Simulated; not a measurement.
# ReCaBa2O6, PBE +U with spin-orbit coupling: a self-consistent calculation at fixed positions

Program: an electronic-structure code (development build), plane waves with its own PAW datasets. The cell is a known structure type with other elements put in, at an estimated volume. It was generated, and needn't be a real material.

## Input

Lengths are in Å, energies in eV and positions fractional. Keys for the starting density, mixing and convergence are left out.

```yaml
crystal:
  lattice:
    - [0.0, 4.16542726, 4.16542726]
    - [4.16542726, 0.0, 4.16542726]
    - [4.16542726, 4.16542726, 0.0]
  atoms:
    - { symbol: Re, position: [0.0, 0.0, 0.0] }
    - { symbol: Ca, position: [0.5, 0.5, 0.5] }
    - { symbol: Ba, position: [0.25, 0.25, 0.25] }
    - { symbol: Ba, position: [0.75, 0.75, 0.75] }
    - { symbol: O, position: [0.773681409, 0.226318591, 0.226318591] }
    - { symbol: O, position: [0.226318591, 0.773681409, 0.773681409] }
    - { symbol: O, position: [0.226318591, 0.773681409, 0.226318591] }
    - { symbol: O, position: [0.773681409, 0.226318591, 0.773681409] }
    - { symbol: O, position: [0.226318591, 0.226318591, 0.773681409] }
    - { symbol: O, position: [0.773681409, 0.773681409, 0.226318591] }
kpoints:
  mp_grid: { grid: [4, 4, 4], shift: [0.0, 0.0, 0.0] }
magnetization:
  noncollinear: true
  spin_orbit: true
scf:
  occupations: { method: fermi_dirac, width: 0.0958 }
hamiltonian:
  pseudopotentials: { kind: paw_fr }
  xc: pbe
  hubbard:
    projectors: all-electron-ortho-atomic
    sites: [{ species: Re, l: d, u: 3.63, j: 0.61 }]
basis:
  ecutwfc: 420
```

## Result

- Free energy: -28031.7905 eV per cell, -2803.1790 eV per atom (its zero depends on the PAW datasets)
- Energy extrapolated to zero smearing: -28031.7268 eV per cell
- Valence electrons: 81
- k-points at the start of the run: 8
- Spin: spinor wavefunctions, with every site's spin moment under 0.01 μB

Electrons near each atom are the smooth valence density's integral over a sphere (radii in Å: Re 1.40, Ca 1.40, Ba 1.40, O 0.95). The spheres may overlap, only waves up to 11 Å⁻¹ are summed, and the values aren't ionic charges.

| Atom | Electrons |
|---|---|
| Re 1 | 15.06 |
| Ca 2 | 8.81 |
| Ba 3 | 7.37 |
| Ba 4 | 7.37 |
| O 5 | 5.75 |
| O 6 | 5.75 |
| O 7 | 5.75 |
| O 8 | 5.75 |
| O 9 | 5.75 |
| O 10 | 5.75 |

Eigenvalues of the Hubbard occupation matrices (spin and orbital together):

- Re 1 5d: 0.39 0.39 0.42 0.42 0.42 0.42 0.56 0.56 0.56 0.56

Long-wave Fourier components of the smooth valence density, as the integral over the cell of the density times exp(-iG·r), in electrons:

| h k l | d, Å | Re | Im |
|---|---|---|---|
| 0 0 1 | 4.810 | 8.50 | 0.00 |
| 0 1 0 | 4.810 | 8.50 | 0.00 |
| 1 0 0 | 4.810 | 8.50 | 0.00 |
| 1 1 1 | 4.810 | 8.50 | 0.00 |
| 0 1 1 | 4.165 | 17.6 | 0.00 |
| 1 0 1 | 4.165 | 17.6 | 0.00 |
| 1 1 0 | 4.165 | 17.6 | 0.00 |
| 0 1 -1 | 2.945 | 11.9 | 0.00 |
| 1 0 -1 | 2.945 | 11.9 | 0.00 |
| 1 1 2 | 2.945 | 11.9 | 0.00 |
| 1 2 1 | 2.945 | 11.9 | 0.00 |
| 1 -1 0 | 2.945 | 11.9 | 0.00 |
| 2 1 1 | 2.945 | 11.9 | 0.00 |
| 0 1 2 | 2.512 | 0.60 | 0.00 |

A later search on this cell and these settings reached a state 19 meV per atom lower, so the state above isn't the ground state.
